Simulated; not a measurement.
# NiSnGe2O6, r2SCAN: a self-consistent calculation at fixed positions

Program: an electronic-structure code (development build), plane waves with its own PAW datasets. The cell is a known structure type with other elements put in, at an estimated volume. It was generated, and needn't be a real material.

## Input

Lengths are in Å, energies in eV and positions fractional. Keys for the starting density, mixing and convergence are left out.

```yaml
crystal:
  lattice:
    - [5.02963715, 0.0, 0.0]
    - [-2.51481808, 4.35579611, 0.0]
    - [0.0, -2.90386012, 5.39363032]
  atoms:
    - { symbol: Ni, position: [0.0, 0.0, 0.0] }
    - { symbol: Sn, position: [0.5, 0.0, 0.5] }
    - { symbol: Ge, position: [0.2444, 0.4888, 0.7332] }
    - { symbol: Ge, position: [0.7556, 0.5112, 0.2668] }
    - { symbol: O, position: [0.5253, 0.4751, 0.7359] }
    - { symbol: O, position: [0.2608, 0.7861, 0.7359] }
    - { symbol: O, position: [0.9498, 0.2106, 0.7359] }
    - { symbol: O, position: [0.4747, 0.5249, 0.2641] }
    - { symbol: O, position: [0.7392, 0.2139, 0.2641] }
    - { symbol: O, position: [0.0502, 0.7894, 0.2641] }
kpoints:
  mp_grid: { grid: [4, 5, 4], shift: [0.5, 0.0, 0.5] }
magnetization:
  spin_polarized: false
scf:
  occupations: { method: fermi_dirac }
  lower_state_search: "off"
hamiltonian:
  pseudopotentials: { kind: paw }
  xc: r2scan
total_charge: -2
basis:
  ecutwfc: 500
```

## Result

- Free energy: -23859.3089 eV per cell, -2385.9309 eV per atom (its zero depends on the PAW datasets)
- Energy extrapolated to zero smearing: -23859.2682 eV per cell
- Valence electrons: 98
- k-points at the start of the run: 40
- Spin: not polarised

Electrons near each atom are the smooth valence density's integral over a sphere (radii in Å: Ni 1.38, Sn 1.40, Ge 1.40, O 0.95). The spheres may overlap, only waves up to 11 Å⁻¹ are summed, and the values aren't ionic charges.

| Atom | Electrons |
|---|---|
| Ni 1 | 17.47 |
| Sn 2 | 12.79 |
| Ge 3 | 18.77 |
| Ge 4 | 18.77 |
| O 5 | 6.19 |
| O 6 | 6.19 |
| O 7 | 6.19 |
| O 8 | 6.19 |
| O 9 | 6.19 |
| O 10 | 6.19 |

Long-wave Fourier components of the smooth valence density, as its integral over the cell times exp(-iG·r), in electrons:

| h k l | d, Å | Re | Im |
|---|---|---|---|
| 0 0 1 | 5.394 | -0.42 | 0.00 |
| 0 1 -1 | 4.206 | 5.05 | 0.00 |
| 1 0 0 | 4.206 | 5.05 | 0.00 |
| 1 -1 0 | 4.206 | 5.05 | 0.00 |
| 0 1 0 | 3.835 | -1.72 | 0.00 |
| 1 -1 1 | 3.835 | -1.72 | 0.00 |
| 1 0 -1 | 3.835 | -1.72 | 0.00 |
| 0 1 -2 | 2.964 | 45.5 | 0.00 |
| 1 0 1 | 2.964 | 45.5 | 0.00 |
| 1 -1 -1 | 2.964 | 45.5 | 0.00 |
| 0 0 2 | 2.697 | -22.2 | 0.00 |
| 0 1 1 | 2.598 | 10.4 | 0.00 |
| 1 0 -2 | 2.598 | 10.4 | 0.00 |
| 1 -1 2 | 2.598 | 10.4 | 0.00 |

This state isn't known to be the ground state.
